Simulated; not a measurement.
# CrCaF6, r2SCAN +U: a self-consistent calculation at fixed positions

Program: an electronic-structure code (development build), plane waves with its own PAW datasets. The cell is strained, with displaced atoms. It was generated, and needn't be a real material.

## Input

Lengths are in Å, energies in eV and positions fractional. Keys for the starting density, mixing and convergence are left out.

```yaml
crystal:
  lattice:
    - [2.77782, 4.793001, 0.006155]
    - [-2.764555, 4.785342, 0.020259]
    - [-0.016892, -3.179298, 4.845981]
  atoms:
    - { symbol: Cr, position: [0.980047, 0.012957, 0.991462] }
    - { symbol: Ca, position: [0.520915, 0.488135, 0.509875] }
    - { symbol: F, position: [0.223833, 0.637324, 0.759482] }
    - { symbol: F, position: [0.943724, 0.231351, 0.783336] }
    - { symbol: F, position: [0.624552, 0.916799, 0.748885] }
    - { symbol: F, position: [0.767683, 0.371654, 0.211071] }
    - { symbol: F, position: [0.07631, 0.798698, 0.233334] }
    - { symbol: F, position: [0.38592, 0.050677, 0.220686] }
kpoints:
  mp_grid: { grid: [4, 4, 4], shift: [0.0, 0.5, 0.0] }
magnetization:
  spin_polarized: true
scf:
  occupations: { method: fermi_dirac, width: 0.111 }
hamiltonian:
  pseudopotentials: { kind: paw }
  xc: r2scan
  hubbard:
    projectors: all-electron-ortho-atomic
    sites: [{ species: Cr, l: d, u: 2.22, j: 0.41 }]
basis:
  ecutwfc: 500
```

## Result

- Free energy: -10069.1441 eV per cell, -1258.6430 eV per atom (its zero depends on the PAW datasets)
- Energy extrapolated to zero smearing: -10069.1384 eV per cell
- Valence electrons: 66
- k-points at the start of the run: 32
- Spin: collinear
- Total spin moment of the cell: about 2.0 μB

Electrons near each atom are the smooth valence density's integral over a sphere (radii in Å: Cr 1.40, Ca 1.40, F 0.96). The spheres may overlap, only waves up to 11 Å⁻¹ are summed, and the values aren't ionic charges. The spin moments are the program's own, from other spheres that don't overlap.

| Atom | Electrons | Spin moment, μB |
|---|---|---|
| Cr 1 | 13.43 | 1.84 |
| Ca 2 | 8.34 | 0.00 |
| F 3 | 6.68 | -0.03 |
| F 4 | 6.69 | -0.02 |
| F 5 | 6.69 | -0.02 |
| F 6 | 6.69 | -0.01 |
| F 7 | 6.67 | -0.04 |
| F 8 | 6.66 | -0.05 |

Eigenvalues of the Hubbard occupation matrices (spin up; spin down):

- Cr 1 3d: 0.33 0.34 0.34 0.96 0.96; 0.10 0.10 0.15 0.26 0.27

Long-wave Fourier components of the smooth valence density, as its integral over the cell times exp(-iG·r), in electrons:

| h k l | d, Å | Re | Im |
|---|---|---|---|
| 0 0 1 | 4.855 | 8.95 | 1.25 |
| 0 1 0 | 4.561 | 9.47 | -0.22 |
| 1 0 0 | 4.559 | 7.80 | 1.87 |
| 1 1 -1 | 4.542 | 8.72 | -0.35 |
| 1 0 -1 | 4.012 | 19.5 | 0.00 |
| 1 1 0 | 4.012 | 20.5 | -1.89 |
| 0 1 -1 | 3.989 | 19.2 | -0.85 |
| 0 1 1 | 2.909 | 12.5 | -3.06 |
| 1 0 1 | 2.899 | 14.0 | 1.64 |
| 1 1 -2 | 2.891 | 12.0 | -0.25 |
| 1 -1 0 | 2.771 | -1.33 | 0.69 |
| 2 1 -1 | 2.770 | -2.92 | 1.72 |
| 1 2 -1 | 2.763 | 1.27 | 1.51 |
| 1 1 1 | 2.495 | 1.37 | -1.69 |

This state isn't known to be the ground state.
